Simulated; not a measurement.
# IrN6C6H3, PBE: a self-consistent calculation at fixed positions

Program: an electronic-structure code (development build), plane waves with its own PAW datasets. The cell is a known structure type with other elements put in, then strained and with its atoms displaced. It was generated, and needn't be a real material.

## Input

Lengths are in Å, energies in eV and positions fractional. Keys for the starting density, mixing and convergence are left out.

```yaml
crystal:
  lattice:
    - [6.588105, -0.047444, -0.17118]
    - [-3.33514, 5.606372, 0.069818]
    - [-0.152676, -0.016243, 5.615618]
  atoms:
    - { symbol: Ir, position: [0.003016, 0.002849, 0.997008] }
    - { symbol: "N", position: [0.379589, 0.000223, 0.322083] }
    - { symbol: "N", position: [0.014071, 0.392127, 0.321788] }
    - { symbol: "N", position: [0.622724, 0.615345, 0.324553] }
    - { symbol: "N", position: [0.99725, 0.628511, 0.673977] }
    - { symbol: "N", position: [0.624579, 0.003905, 0.676631] }
    - { symbol: "N", position: [0.388531, 0.384981, 0.675505] }
    - { symbol: C, position: [0.232323, 0.994793, 0.193966] }
    - { symbol: C, position: [0.006022, 0.237201, 0.184579] }
    - { symbol: C, position: [0.758101, 0.756202, 0.199577] }
    - { symbol: C, position: [0.01216, 0.772778, 0.805691] }
    - { symbol: C, position: [0.759237, 0.007057, 0.806796] }
    - { symbol: C, position: [0.245102, 0.245038, 0.815218] }
    - { symbol: H, position: [0.507113, 0.003691, 0.500481] }
    - { symbol: H, position: [0.005935, 0.502255, 0.504339] }
    - { symbol: H, position: [0.49274, 0.498528, 0.504528] }
kpoints:
  mp_grid: { grid: [3, 3, 3], shift: [0.5, 0.0, 0.0] }
magnetization:
  spin_polarized: false
scf:
  occupations: { method: fermi_dirac }
  lower_state_search: "off"
hamiltonian:
  pseudopotentials: { kind: paw }
  xc: pbe
basis:
  ecutwfc: 420
```

## Result

- Free energy: -15786.8355 eV per cell, -986.6772 eV per atom (its zero depends on the PAW datasets)
- Energy extrapolated to zero smearing: -15786.8355 eV per cell
- Valence electrons: 74
- k-points at the start of the run: 14
- Spin: not polarised

Electrons near each atom are the smooth valence density's integral over a sphere (radii in Å: Ir 1.40, N 1.02, C 1.06, H 0.66). The spheres may overlap, only waves up to 11 Å⁻¹ are summed, and the values aren't ionic charges.

| Atom | Electrons |
|---|---|
| Ir 1 | 17.68 |
| N 2 | 5.41 |
| N 3 | 5.16 |
| N 4 | 5.42 |
| N 5 | 5.37 |
| N 6 | 5.56 |
| N 7 | 5.29 |
| C 8 | 4.87 |
| C 9 | 4.46 |
| C 10 | 4.76 |
| C 11 | 4.78 |
| C 12 | 5.02 |
| C 13 | 4.56 |
| H 14 | 0.77 |
| H 15 | 0.69 |
| H 16 | 0.75 |

Long-wave Fourier components of the smooth valence density, as its integral over the cell times exp(-iG·r), in electrons:

| h k l | d, Å | Re | Im |
|---|---|---|---|
| 1 -1 0 | 5.706 | 17.3 | -0.51 |
| 1 0 0 | 5.633 | 16.9 | -0.65 |
| 0 0 1 | 5.610 | 7.11 | 0.18 |
| 0 1 0 | 5.582 | 16.8 | 0.01 |
| 1 -1 -1 | 4.089 | 17.0 | 0.31 |
| 1 0 -1 | 4.075 | 17.7 | -0.57 |
| 0 1 -1 | 3.969 | 16.7 | -1.49 |
| 0 1 1 | 3.945 | 17.1 | -0.12 |
| 1 -1 1 | 3.917 | 16.4 | 0.36 |
| 1 0 1 | 3.881 | 16.1 | -0.55 |
| 2 -1 0 | 3.290 | -3.73 | -0.18 |
| 1 -2 0 | 3.260 | -4.84 | 0.27 |
| 1 1 0 | 3.219 | -3.21 | 0.39 |
| 2 -1 -1 | 2.906 | -8.92 | 0.23 |

This state isn't known to be the ground state.
